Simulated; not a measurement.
# Rb8Pb4Hf4S16, r2SCAN: a self-consistent calculation at fixed positions

Program: an electronic-structure code (development build), plane waves with its own PAW datasets. The cell is a slab in vacuum. It was generated, and needn't be a real material.

## Input

Lengths are in Å, energies in eV and positions fractional. Keys for the starting density, mixing and convergence are left out.

```yaml
crystal:
  lattice:
    - [8.651813, 0.0, 0.0]
    - [-4.302918, 7.941753, 0.0]
    - [0.0, 0.0, 22.452617]
  atoms:
    - { symbol: Rb, position: [0.672982, 0.540094, 0.046892] }
    - { symbol: Rb, position: [0.772138, 0.850269, 0.338508] }
    - { symbol: Rb, position: [0.117253, 0.520056, 0.015507] }
    - { symbol: Rb, position: [0.320938, 0.856683, 0.315267] }
    - { symbol: Rb, position: [0.451042, 0.717406, 0.184236] }
    - { symbol: Rb, position: [0.642363, 0.977694, 0.471792] }
    - { symbol: Rb, position: [0.963303, 0.696873, 0.199518] }
    - { symbol: Rb, position: [0.091041, 0.000417, 0.480716] }
    - { symbol: Pb, position: [0.653787, 0.064561, 0.026824] }
    - { symbol: Pb, position: [0.779886, 0.297906, 0.326642] }
    - { symbol: Pb, position: [0.470998, 0.183355, 0.181684] }
    - { symbol: Pb, position: [0.672351, 0.523642, 0.47093] }
    - { symbol: Hf, position: [0.16565, 0.039791, 0.026152] }
    - { symbol: Hf, position: [0.311623, 0.373189, 0.322891] }
    - { symbol: Hf, position: [0.950197, 0.163899, 0.178583] }
    - { symbol: Hf, position: [0.144185, 0.520663, 0.472194] }
    - { symbol: S, position: [0.244176, 0.306888, 0.105949] }
    - { symbol: S, position: [0.380106, 0.582088, 0.404819] }
    - { symbol: S, position: [0.130714, 0.106581, 0.272197] }
    - { symbol: S, position: [0.279763, 0.405933, 0.558426] }
    - { symbol: S, position: [0.865705, 0.923054, 0.108118] }
    - { symbol: S, position: [0.016365, 0.275468, 0.419893] }
    - { symbol: S, position: [0.141564, 0.460701, 0.25886] }
    - { symbol: S, position: [0.257823, 0.762988, 0.544948] }
    - { symbol: S, position: [0.605112, 0.477065, 0.25888] }
    - { symbol: S, position: [0.770361, 0.812576, 0.562782] }
    - { symbol: S, position: [0.252067, 0.870222, 0.096466] }
    - { symbol: S, position: [0.442383, 0.184008, 0.41039] }
    - { symbol: S, position: [0.731078, 0.080525, 0.245496] }
    - { symbol: S, position: [0.855007, 0.404067, 0.543215] }
    - { symbol: S, position: [0.849405, 0.333375, 0.123154] }
    - { symbol: S, position: [0.005232, 0.646469, 0.422416] }
kpoints:
  mp_grid: { grid: [3, 3, 1], shift: [0.5, 0.0, 0.0] }
magnetization:
  spin_polarized: false
scf:
  occupations: { method: fermi_dirac }
  lower_state_search: "off"
hamiltonian:
  pseudopotentials: { kind: paw }
  xc: r2scan
basis:
  ecutwfc: 500
```

## Result

- Free energy: -151356.4875 eV per cell, -4729.8902 eV per atom (its zero depends on the PAW datasets)
- Energy extrapolated to zero smearing: -151356.1060 eV per cell
- Valence electrons: 328
- k-points at the start of the run: 5
- Spin: not polarised

Electrons near each atom are the smooth valence density's integral over a sphere (radii in Å: Rb 1.40, Pb 1.40, Hf 1.40, S 1.32). The spheres may overlap, only waves up to 11 Å⁻¹ are summed, and the values aren't ionic charges.

| Atom | Electrons |
|---|---|
| Rb 1 | 7.45 |
| Rb 2 | 7.48 |
| Rb 3 | 7.46 |
| Rb 4 | 7.47 |
| Rb 5 | 7.48 |
| Rb 6 | 7.48 |
| Rb 7 | 7.48 |
| Rb 8 | 7.50 |
| Pb 9 | 11.82 |
| Pb 10 | 11.86 |
| Pb 11 | 11.77 |
| Pb 12 | 11.81 |
| Hf 13 | 23.51 |
| Hf 14 | 23.79 |
| Hf 15 | 23.98 |
| Hf 16 | 24.24 |
| S 17 | 5.25 |
| S 18 | 5.51 |
| S 19 | 5.39 |
| S 20 | 4.97 |
| S 21 | 5.32 |
| S 22 | 5.47 |
| S 23 | 5.40 |
| S 24 | 5.07 |
| S 25 | 5.29 |
| S 26 | 4.99 |
| S 27 | 5.27 |
| S 28 | 5.16 |
| S 29 | 5.61 |
| S 30 | 5.06 |
| S 31 | 5.35 |
| S 32 | 5.45 |

Long-wave Fourier components of the smooth valence density, as its integral over the cell times exp(-iG·r), in electrons:

| h k l | d, Å | Re | Im |
|---|---|---|---|
| 0 0 1 | 22.453 | -29.0 | -165 |
| 0 0 2 | 11.226 | 45.1 | -10.9 |
| 0 1 0 | 7.942 | -9.62 | -46.5 |
| 1 0 0 | 7.607 | 33.3 | -29.0 |
| 1 -1 0 | 7.588 | 8.52 | 28.1 |
| 0 1 1 | 7.487 | 22.1 | -16.8 |
| 0 1 -1 | 7.487 | 110 | -18.3 |
| 0 0 3 | 7.484 | -15.8 | -28.6 |
| 1 0 1 | 7.205 | -4.79 | -3.00 |
| 1 0 -1 | 7.205 | 14.1 | 16.3 |
| 1 -1 1 | 7.189 | 33.1 | -33.5 |
| 1 -1 -1 | 7.189 | -9.82 | -11.0 |
| 0 1 2 | 6.483 | -7.36 | -11.6 |
| 0 1 -2 | 6.483 | -2.74 | 65.0 |

This state isn't known to be the ground state.
